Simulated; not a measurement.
# ClLuO4Bi2, a composed functional: a self-consistent calculation at fixed positions

Program: an electronic-structure code (development build), plane waves with its own PAW datasets. The cell is disordered. It was generated, and needn't be a real material.

## Input

Lengths are in Å, energies in eV and positions fractional. Keys for the starting density, mixing and convergence are left out.

```yaml
crystal:
  lattice:
    - [3.873086, -0.289622, 0.031996]
    - [-0.537069, 4.656424, 1.00304]
    - [-0.311253, -0.479298, 7.745329]
  atoms:
    - { symbol: Cl, position: [0.163183, 0.793023, 0.86149] }
    - { symbol: Lu, position: [0.80112, 0.898897, 0.472005] }
    - { symbol: O, position: [0.234674, 0.809785, 0.223009] }
    - { symbol: O, position: [0.479864, 0.35088, 0.33001] }
    - { symbol: O, position: [0.91571, 0.550518, 0.10112] }
    - { symbol: O, position: [0.359065, 0.42454, 0.995479] }
    - { symbol: Bi, position: [0.772952, 0.041501, 0.055358] }
    - { symbol: Bi, position: [0.529234, 0.304531, 0.71556] }
kpoints:
  mp_grid: { grid: [5, 4, 3], shift: [0.5, 0.0, 0.5] }
magnetization:
  spin_polarized: false
scf:
  occupations: { method: methfessel_paxton, width: 0.0245 }
  lower_state_search: "off"
hamiltonian:
  pseudopotentials: { kind: paw }
  xc: { exchange: pbe, correlation: lda }
basis:
  ecutwfc: 420
```

## Result

- Free energy: -43192.2019 eV per cell, -5399.0252 eV per atom (its zero depends on the PAW datasets)
- Energy extrapolated to zero smearing: -43192.2018 eV per cell
- Valence electrons: 86
- k-points at the start of the run: 31
- Spin: not polarised

Electrons near each atom are the smooth valence density's integral over a sphere (radii in Å: Cl 1.28, Lu 1.40, O 0.95, Bi 1.40). The spheres may overlap, only waves up to 11 Å⁻¹ are summed, and the values aren't ionic charges.

| Atom | Electrons |
|---|---|
| Cl 1 | 6.32 |
| Lu 2 | 22.58 |
| O 3 | 5.44 |
| O 4 | 5.34 |
| O 5 | 5.38 |
| O 6 | 5.47 |
| Bi 7 | 12.63 |
| Bi 8 | 12.87 |

Long-wave Fourier components of the smooth valence density, as its integral over the cell times exp(-iG·r), in electrons:

| h k l | d, Å | Re | Im |
|---|---|---|---|
| 0 0 1 | 7.675 | -0.53 | -4.84 |
| 0 1 0 | 4.659 | 13.8 | 3.66 |
| 0 1 1 | 4.279 | -2.20 | -12.2 |
| 0 0 2 | 3.837 | 14.7 | -1.01 |
| 1 0 0 | 3.819 | -3.41 | 18.7 |
| 0 1 -1 | 3.740 | -20.0 | -2.46 |
| 1 0 1 | 3.420 | 4.79 | -20.9 |
| 1 0 -1 | 3.418 | -1.91 | -6.55 |
| 1 -1 0 | 3.256 | 12.8 | 0.38 |
| 0 1 2 | 3.209 | 10.6 | 14.0 |
| 1 -1 -1 | 3.117 | -24.6 | -2.23 |
| 1 -1 1 | 2.890 | -9.66 | -1.80 |
| 0 1 -2 | 2.764 | 19.4 | 6.90 |
| 1 1 0 | 2.722 | 7.16 | 34.4 |

This state isn't known to be the ground state.
